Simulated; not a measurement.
# Al2Ti2, r2SCAN: a self-consistent calculation at fixed positions

Program: an electronic-structure code (development build), plane waves with its own PAW datasets. The cell matches entry 1545053 of the Crystallography Open Database, at 1.006 times its volume per atom.

## Input

Lengths are in Å, energies in eV and positions fractional. Keys for the starting density, mixing and convergence are left out.

```yaml
crystal:
  lattice:
    - [4.026211, 0.0, 0.0]
    - [0.0, 4.026211, 0.0]
    - [0.0, 0.0, 4.073049]
  atoms:
    - { symbol: Al, position: [0.0, 0.5, 0.5] }
    - { symbol: Al, position: [0.5, 0.0, 0.5] }
    - { symbol: Ti, position: [0.0, 0.0, 0.0] }
    - { symbol: Ti, position: [0.5, 0.5, 0.0] }
kpoints:
  mp_grid: { grid: [5, 5, 5], shift: [0.0, 0.0, 0.0] }
magnetization:
  spin_polarized: false
scf:
  occupations: { method: fermi_dirac }
  lower_state_search: "off"
hamiltonian:
  pseudopotentials: { kind: paw }
  xc: r2scan
basis:
  ecutwfc: 500
```

## Result

- Free energy: -6091.3987 eV per cell, -1522.8497 eV per atom (its zero depends on the PAW datasets)
- Energy extrapolated to zero smearing: -6091.3403 eV per cell
- Valence electrons: 30
- k-points at the start of the run: 18
- Spin: not polarised

Electrons near each atom are the smooth valence density's integral over a sphere (radii in Å: Al 1.40, Ti 1.40). The spheres may overlap, only waves up to 11 Å⁻¹ are summed, and the values aren't ionic charges.

| Atom | Electrons |
|---|---|
| Al 1 | 2.27 |
| Al 2 | 2.27 |
| Ti 3 | 10.91 |
| Ti 4 | 10.91 |

Long-wave Fourier components of the smooth valence density, as its integral over the cell times exp(-iG·r), in electrons:

| h k l | d, Å | Re | Im |
|---|---|---|---|
| 0 0 1 | 4.073 | 15.4 | 0.00 |
| 1 1 0 | 2.847 | 13.0 | 0.00 |
| 1 -1 0 | 2.847 | 13.0 | 0.00 |
| 1 1 1 | 2.333 | 11.5 | 0.00 |
| 1 1 -1 | 2.333 | 11.5 | 0.00 |
| 1 -1 1 | 2.333 | 11.5 | 0.00 |
| 1 -1 -1 | 2.333 | 11.5 | 0.00 |
| 0 0 2 | 2.037 | 9.68 | 0.00 |
| 0 2 0 | 2.013 | 9.30 | 0.00 |
| 2 0 0 | 2.013 | 9.30 | 0.00 |
| 0 2 1 | 1.805 | 8.69 | 0.00 |
| 0 2 -1 | 1.805 | 8.69 | 0.00 |
| 2 0 1 | 1.805 | 8.69 | 0.00 |
| 2 0 -1 | 1.805 | 8.69 | 0.00 |

This state isn't known to be the ground state.
